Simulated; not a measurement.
# GeAs, r2SCAN: a self-consistent calculation at fixed positions

Program: an electronic-structure code (development build), plane waves with its own PAW datasets. The cell is a known structure type with other elements put in, at an estimated volume. It was generated, and needn't be a real material.

## Input

Lengths are in Å, energies in eV and positions fractional. Keys for the starting density, mixing and convergence are left out.

```yaml
crystal:
  lattice:
    - [0.0, 2.643655, 2.643655]
    - [2.643655, 0.0, 2.643655]
    - [2.643655, 2.643655, 0.0]
  atoms:
    - { symbol: Ge, position: [0.0, 0.0, 0.0] }
    - { symbol: As, position: [0.5, 0.5, 0.5] }
kpoints:
  mp_grid: { grid: [6, 6, 6], shift: [0.0, 0.0, 0.0] }
magnetization:
  spin_polarized: false
scf:
  occupations: { method: fermi_dirac }
  lower_state_search: "off"
hamiltonian:
  pseudopotentials: { kind: paw }
  xc: r2scan
basis:
  ecutwfc: 500
```

## Result

- Free energy: -9167.1665 eV per cell, -4583.5833 eV per atom (its zero depends on the PAW datasets)
- Energy extrapolated to zero smearing: -9167.1545 eV per cell
- Valence electrons: 29
- k-points at the start of the run: 16
- Spin: not polarised

Electrons near each atom are the smooth valence density's integral over a sphere (radii in Å: Ge 1.40, As 1.40). The spheres may overlap, only waves up to 11 Å⁻¹ are summed, and the values aren't ionic charges.

| Atom | Electrons |
|---|---|
| Ge 1 | 13.02 |
| As 2 | 14.21 |

Long-wave Fourier components of the smooth valence density, as the integral over the cell of the density times exp(-iG·r), in electrons:

| h k l | d, Å | Re | Im |
|---|---|---|---|
| 0 0 1 | 3.053 | -0.44 | 0.00 |
| 0 1 0 | 3.053 | -0.44 | 0.00 |
| 1 0 0 | 3.053 | -0.44 | 0.00 |
| 1 1 1 | 3.053 | -0.44 | 0.00 |
| 0 1 1 | 2.644 | 18.1 | 0.00 |
| 1 0 1 | 2.644 | 18.1 | 0.00 |
| 1 1 0 | 2.644 | 18.1 | 0.00 |
| 0 1 -1 | 1.869 | 13.5 | 0.00 |
| 1 0 -1 | 1.869 | 13.5 | 0.00 |
| 1 1 2 | 1.869 | 13.5 | 0.00 |
| 1 2 1 | 1.869 | 13.5 | 0.00 |
| 1 -1 0 | 1.869 | 13.5 | 0.00 |
| 2 1 1 | 1.869 | 13.5 | 0.00 |
| 0 1 2 | 1.594 | 0.48 | 0.00 |

This state isn't known to be the ground state.
